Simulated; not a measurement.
# Ga2SnMn3Dy3, PBE: a self-consistent calculation at fixed positions

Program: an electronic-structure code (development build), plane waves with its own PAW datasets. The cell is a known structure type with other elements put in, then strained and with its atoms displaced. It was generated, and needn't be a real material.

## Input

Lengths are in Å, energies in eV and positions fractional. Keys for the starting density, mixing and convergence are left out.

```yaml
crystal:
  lattice:
    - [7.170925, -0.028218, -0.015975]
    - [-3.6099, 6.345209, -0.096797]
    - [-0.009753, -0.073868, 4.326962]
  atoms:
    - { symbol: Ga, position: [0.339239, 0.662962, 0.011705] }
    - { symbol: Ga, position: [0.667473, 0.34973, 0.002306] }
    - { symbol: Sn, position: [0.994955, 0.995671, 0.490014] }
    - { symbol: Mn, position: [0.250279, 0.999686, 0.993533] }
    - { symbol: Mn, position: [0.752662, 0.747521, 0.019904] }
    - { symbol: Mn, position: [0.018719, 0.264588, 0.023446] }
    - { symbol: Dy, position: [0.566492, 0.011435, 0.49919] }
    - { symbol: Dy, position: [0.437952, 0.437418, 0.490771] }
    - { symbol: Dy, position: [0.988285, 0.563151, 0.480033] }
kpoints:
  mp_grid: { grid: [3, 3, 4], shift: [0.5, 0.5, 0.0] }
magnetization:
  spin_polarized: false
scf:
  occupations: { method: fermi_dirac }
  lower_state_search: "off"
hamiltonian:
  pseudopotentials: { kind: paw }
  xc: pbe
basis:
  ecutwfc: 420
```

## Result

- Free energy: -57090.8651 eV per cell, -6343.4295 eV per atom (its zero depends on the PAW datasets)
- Energy extrapolated to zero smearing: -57089.5686 eV per cell
- Valence electrons: 145
- k-points at the start of the run: 19
- Spin: not polarised

Electrons near each atom are the smooth valence density's integral over a sphere (radii in Å: Ga 1.40, Sn 1.40, Mn 1.40, Dy 1.40). The spheres may overlap, only waves up to 11 Å⁻¹ are summed, and the values aren't ionic charges.

| Atom | Electrons |
|---|---|
| Ga 1 | 12.09 |
| Ga 2 | 12.14 |
| Sn 3 | 12.38 |
| Mn 4 | 14.12 |
| Mn 5 | 14.22 |
| Mn 6 | 14.14 |
| Dy 7 | 17.86 |
| Dy 8 | 17.88 |
| Dy 9 | 17.88 |

Long-wave Fourier components of the smooth valence density, as its integral over the cell times exp(-iG·r), in electrons:

| h k l | d, Å | Re | Im |
|---|---|---|---|
| 0 1 0 | 6.328 | -3.71 | -0.28 |
| 1 -1 0 | 6.260 | 1.30 | -2.67 |
| 1 0 0 | 6.218 | -1.06 | 0.78 |
| 0 0 1 | 4.325 | 1.48 | -7.48 |
| 1 -2 0 | 3.649 | -0.62 | -2.66 |
| 0 1 -1 | 3.628 | 1.08 | -1.60 |
| 1 1 0 | 3.624 | -0.62 | -2.20 |
| 1 0 -1 | 3.585 | 2.74 | -0.10 |
| 2 -1 0 | 3.585 | 4.87 | 0.73 |
| 1 -1 1 | 3.579 | 7.26 | 0.04 |
| 1 -1 -1 | 3.538 | 3.51 | 1.75 |
| 1 0 1 | 3.517 | 4.90 | -5.61 |
| 0 1 1 | 3.516 | 2.38 | 4.11 |
| 0 2 0 | 3.164 | 22.2 | 0.77 |

This state isn't known to be the ground state.
